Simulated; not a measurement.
# SrPdSn3, HSE06: a self-consistent calculation at fixed positions

Program: an electronic-structure code (development build), plane waves with its own PAW datasets. The cell is strained, with displaced atoms. It was generated, and needn't be a real material.

## Input

Lengths are in Å, energies in eV and positions fractional. Keys for the starting density, mixing and convergence are left out.

```yaml
crystal:
  lattice:
    - [0.04695, 4.783191, -0.003138]
    - [4.759433, 0.04695, 0.01299]
    - [2.387964, 2.418749, -5.578963]
  atoms:
    - { symbol: Sr, position: [0.042101, 0.960368, 0.966063] }
    - { symbol: Pd, position: [0.672009, 0.612384, 0.720285] }
    - { symbol: Sn, position: [0.722327, 0.285968, 0.484624] }
    - { symbol: Sn, position: [0.24266, 0.834096, 0.513752] }
    - { symbol: Sn, position: [0.443473, 0.425949, 0.183983] }
kpoints:
  mp_grid: { grid: [3, 3, 2], shift: [0, 0, 0] }
magnetization:
  spin_polarized: false
scf:
  occupations: { method: fermi_dirac, width: 0.0266 }
hamiltonian:
  pseudopotentials: { kind: paw }
  xc: hse06
basis:
  ecutwfc: 420
```

## Result

The hybrid ran on the mesh above. Its free energy and density were then corrected to a 4×4×3 mesh, by adding the change that a PBE run showed between the two meshes.

- Free energy: -28609.1504 eV per cell, -5721.8301 eV per atom (its zero depends on the PAW datasets)
- Valence electrons: 70
- k-points at the start of the run: 10
- Spin: not polarised

Electrons near each atom are the smooth valence density's integral over a sphere (radii in Å: Sr 1.40, Pd 1.40, Sn 1.40). The spheres may overlap, only waves up to 11 Å⁻¹ are summed, and the values aren't ionic charges.

| Atom | Electrons |
|---|---|
| Sr 1 | 8.03 |
| Pd 2 | 17.49 |
| Sn 3 | 12.38 |
| Sn 4 | 12.36 |
| Sn 5 | 12.41 |

Long-wave Fourier components of the smooth valence density, as its integral over the cell times exp(-iG·r), in electrons:

| h k l | d, Å | Re | Im |
|---|---|---|---|
| 0 0 1 | 5.584 | -14.1 | 6.36 |
| 1 0 1 | 4.399 | -9.03 | -1.53 |
| 1 0 0 | 4.394 | -11.8 | 7.36 |
| 0 1 0 | 4.386 | -11.3 | 5.23 |
| 0 1 1 | 4.369 | -14.3 | -1.20 |
| 1 1 1 | 3.407 | 9.81 | 2.18 |
| 1 -1 0 | 3.341 | 9.36 | -16.5 |
| 0 1 -1 | 2.940 | 12.9 | -0.27 |
| 1 0 2 | 2.939 | 12.3 | 0.20 |
| 1 0 -1 | 2.936 | 14.0 | -6.68 |
| 0 1 2 | 2.924 | 21.3 | 4.86 |
| 1 1 0 | 2.912 | 22.3 | -9.52 |
| 1 1 2 | 2.905 | 16.9 | 1.41 |
| 1 -1 1 | 2.873 | 22.4 | 9.73 |

This state isn't known to be the ground state.
